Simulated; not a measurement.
# Sm4Sb4Te4, PBE: a self-consistent calculation at fixed positions

Program: an electronic-structure code (development build), plane waves with its own PAW datasets. The cell is a known structure type with other elements put in, then strained and with its atoms displaced. It was generated, and needn't be a real material.

## Input

Lengths are in Å, energies in eV and positions fractional. Keys for the starting density, mixing and convergence are left out.

```yaml
crystal:
  lattice:
    - [7.811004, -0.152161, -0.053851]
    - [-0.081535, 4.206088, 0.046851]
    - [-0.070625, 0.114669, 10.562008]
  atoms:
    - { symbol: Sm, position: [0.22453, 0.251763, 0.349696] }
    - { symbol: Sm, position: [0.268297, 0.74553, 0.843501] }
    - { symbol: Sm, position: [0.709104, 0.266365, 0.144774] }
    - { symbol: Sm, position: [0.769063, 0.769905, 0.6566] }
    - { symbol: Sb, position: [0.120129, 0.247879, 0.031543] }
    - { symbol: Sb, position: [0.423209, 0.731997, 0.541649] }
    - { symbol: Sb, position: [0.577314, 0.279204, 0.452088] }
    - { symbol: Sb, position: [0.90522, 0.76832, 0.962436] }
    - { symbol: Te, position: [0.094764, 0.246599, 0.653205] }
    - { symbol: Te, position: [0.412238, 0.728623, 0.136037] }
    - { symbol: Te, position: [0.591278, 0.259022, 0.857939] }
    - { symbol: Te, position: [0.906558, 0.716855, 0.345189] }
kpoints:
  mp_grid: { grid: [3, 4, 2], shift: [0.5, 0.0, 0.0] }
magnetization:
  spin_polarized: false
scf:
  occupations: { method: fermi_dirac }
  lower_state_search: "off"
hamiltonian:
  pseudopotentials: { kind: paw }
  xc: pbe
basis:
  ecutwfc: 420
```

## Result

- Free energy: -86829.0708 eV per cell, -7235.7559 eV per atom (its zero depends on the PAW datasets)
- Energy extrapolated to zero smearing: -86827.4475 eV per cell
- Valence electrons: 188
- k-points at the start of the run: 14
- Spin: not polarised

Electrons near each atom are the smooth valence density's integral over a sphere (radii in Å: Sm 1.40, Sb 1.40, Te 1.40). The spheres may overlap, only waves up to 11 Å⁻¹ are summed, and the values aren't ionic charges.

| Atom | Electrons |
|---|---|
| Sm 1 | 13.68 |
| Sm 2 | 13.72 |
| Sm 3 | 13.68 |
| Sm 4 | 13.68 |
| Sb 5 | 13.23 |
| Sb 6 | 13.38 |
| Sb 7 | 13.37 |
| Sb 8 | 13.23 |
| Te 9 | 14.16 |
| Te 10 | 14.18 |
| Te 11 | 14.16 |
| Te 12 | 14.13 |

Long-wave Fourier components of the smooth valence density, as its integral over the cell times exp(-iG·r), in electrons:

| h k l | d, Å | Re | Im |
|---|---|---|---|
| 0 0 1 | 10.559 | 3.15 | 1.26 |
| 1 0 0 | 7.806 | -4.63 | -1.78 |
| 1 0 -1 | 6.316 | 7.68 | -2.39 |
| 1 0 1 | 6.239 | 9.33 | 1.24 |
| 0 0 2 | 5.280 | 12.3 | 1.19 |
| 1 0 -2 | 4.400 | -10.2 | -4.31 |
| 1 0 2 | 4.347 | 1.18 | 1.27 |
| 0 1 0 | 4.203 | -6.57 | -0.31 |
| 0 1 1 | 3.934 | -6.68 | 5.14 |
| 2 0 0 | 3.903 | -4.98 | -4.77 |
| 0 1 -1 | 3.876 | 11.8 | -5.22 |
| 1 -1 0 | 3.762 | 8.39 | -1.77 |
| 2 0 -1 | 3.676 | -17.9 | -0.34 |
| 2 0 1 | 3.646 | 7.23 | -3.35 |

This state isn't known to be the ground state.
